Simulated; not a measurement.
# O6Na3Tl3, PBE: a self-consistent calculation at fixed positions

Program: an electronic-structure code (development build), plane waves with its own PAW datasets. The cell is a slab in vacuum. It was generated, and needn't be a real material.

## Input

Lengths are in Å, energies in eV and positions fractional. Keys for the starting density, mixing and convergence are left out.

```yaml
crystal:
  lattice:
    - [3.271058, 0.0, 0.0]
    - [1.637486, 2.833384, 0.0]
    - [0.0, 0.0, 31.62222289]
  atoms:
    - { symbol: O, position: [0.040424, 0.113737, 0.35812263] }
    - { symbol: O, position: [0.736254, 0.657522, 0.51697079] }
    - { symbol: O, position: [0.375138, 0.278078, 0.68122688] }
    - { symbol: O, position: [0.633885, 0.798592, 0.27003771] }
    - { symbol: O, position: [0.400745, 0.38473, 0.43056701] }
    - { symbol: O, position: [0.134139, 0.993144, 0.61376531] }
    - { symbol: Na, position: [0.434234, 0.317202, 0.30723616] }
    - { symbol: Na, position: [0.115383, 0.873858, 0.47589623] }
    - { symbol: Na, position: [0.70611, 0.682129, 0.65489696] }
    - { symbol: Tl, position: [0.577699, 0.717226, 0.39978392] }
    - { symbol: Tl, position: [0.301109, 0.418263, 0.55932861] }
    - { symbol: Tl, position: [0.023889, 0.002113, 0.7299623] }
kpoints:
  mp_grid: { grid: [6, 6, 1], shift: [0.0, 0.0, 0.0] }
magnetization:
  spin_polarized: false
scf:
  occupations: { method: fermi_dirac }
hamiltonian:
  pseudopotentials: { kind: paw }
  xc: pbe
basis:
  ecutwfc: 420
```

## Result

- Free energy: -42184.0852 eV per cell, -3515.3404 eV per atom (its zero depends on the PAW datasets)
- Energy extrapolated to zero smearing: -42183.9211 eV per cell
- Valence electrons: 102
- k-points at the start of the run: 20
- Spin: not polarised

Electrons near each atom are the smooth valence density's integral over a sphere (radii in Å: O 0.95, Na 1.40, Tl 1.40). The spheres may overlap, only waves up to 11 Å⁻¹ are summed, and the values aren't ionic charges.

| Atom | Electrons |
|---|---|
| O 1 | 5.62 |
| O 2 | 5.63 |
| O 3 | 5.60 |
| O 4 | 5.27 |
| O 5 | 5.90 |
| O 6 | 5.46 |
| Na 7 | 8.77 |
| Na 8 | 8.84 |
| Na 9 | 9.22 |
| Tl 10 | 12.12 |
| Tl 11 | 11.30 |
| Tl 12 | 11.28 |

Long-wave Fourier components of the smooth valence density, as its integral over the cell times exp(-iG·r), in electrons:

| h k l | d, Å | Re | Im |
|---|---|---|---|
| 0 0 1 | 31.622 | -64.0 | 4.41 |
| 0 0 2 | 15.811 | -0.99 | 0.63 |
| 0 0 3 | 10.541 | 20.5 | -7.37 |
| 0 0 4 | 7.906 | 1.07 | 5.37 |
| 0 0 5 | 6.324 | -10.6 | 1.09 |
| 0 0 6 | 5.270 | -4.13 | -3.95 |
| 0 0 7 | 4.518 | 11.5 | 5.62 |
| 0 0 8 | 3.953 | -0.97 | -9.43 |
| 0 0 9 | 3.514 | -5.42 | 8.64 |
| 0 0 10 | 3.162 | -1.10 | 1.94 |
| 0 0 11 | 2.875 | 4.42 | -13.0 |
| 1 1 0 | 2.834 | 1.60 | -1.34 |
| 0 1 0 | 2.833 | 1.14 | 5.48 |
| 1 0 0 | 2.832 | -6.98 | -7.13 |

This state isn't known to be the ground state.
